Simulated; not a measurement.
# Si2SrPd2, r2SCAN: a self-consistent calculation at fixed positions

Program: an electronic-structure code (development build), plane waves with its own PAW datasets. The cell matches entry 1538944 of the Crystallography Open Database, at 0.981 times its volume per atom.

## Input

Lengths are in Å, energies in eV and positions fractional. Keys for the starting density, mixing and convergence are left out.

```yaml
crystal:
  lattice:
    - [-2.14088426, 2.14088426, 4.90565498]
    - [2.14088426, -2.14088426, 4.90565498]
    - [2.14088426, 2.14088426, -4.90565498]
  atoms:
    - { symbol: Si, position: [0.375, 0.375, 0.0] }
    - { symbol: Si, position: [0.625, 0.625, 0.0] }
    - { symbol: Sr, position: [0.0, 0.0, 0.0] }
    - { symbol: Pd, position: [0.75, 0.25, 0.5] }
    - { symbol: Pd, position: [0.25, 0.75, 0.5] }
kpoints:
  mp_grid: { grid: [5, 5, 6], shift: [0.5, 0.5, 0.5] }
magnetization:
  spin_polarized: false
scf:
  occupations: { method: fermi_dirac }
  lower_state_search: "off"
hamiltonian:
  pseudopotentials: { kind: paw }
  xc: r2scan
basis:
  ecutwfc: 500
```

## Result

- Free energy: -18808.5925 eV per cell, -3761.7185 eV per atom (its zero depends on the PAW datasets)
- Energy extrapolated to zero smearing: -18808.5484 eV per cell
- Valence electrons: 54
- k-points at the start of the run: 45
- Spin: not polarised

Electrons near each atom are the smooth valence density's integral over a sphere (radii in Å: Si 1.40, Sr 1.40, Pd 1.40). The spheres may overlap, only waves up to 11 Å⁻¹ are summed, and the values aren't ionic charges.

| Atom | Electrons |
|---|---|
| Si 1 | 3.58 |
| Si 2 | 3.58 |
| Sr 3 | 8.12 |
| Pd 4 | 17.54 |
| Pd 5 | 17.54 |

Long-wave Fourier components of the smooth valence density, as its integral over the cell times exp(-iG·r), in electrons:

| h k l | d, Å | Re | Im |
|---|---|---|---|
| 1 1 -1 | 4.906 | -23.2 | 0.00 |
| 0 1 0 | 3.924 | 3.37 | 0.00 |
| 0 1 -1 | 3.924 | 3.37 | 0.00 |
| 1 0 0 | 3.924 | 3.37 | 0.00 |
| 1 0 -1 | 3.924 | 3.37 | 0.00 |
| 0 0 1 | 3.028 | -16.7 | 0.00 |
| 1 -1 0 | 3.028 | -16.7 | 0.00 |
| 1 2 -2 | 2.599 | 4.67 | 0.00 |
| 1 2 -1 | 2.599 | 4.67 | 0.00 |
| 2 1 -2 | 2.599 | 4.67 | 0.00 |
| 2 1 -1 | 2.599 | 4.67 | 0.00 |
| 0 2 -1 | 2.576 | 24.1 | 0.00 |
| 1 1 0 | 2.576 | 24.1 | 0.00 |
| 1 1 -2 | 2.576 | 24.1 | 0.00 |

This state isn't known to be the ground state.
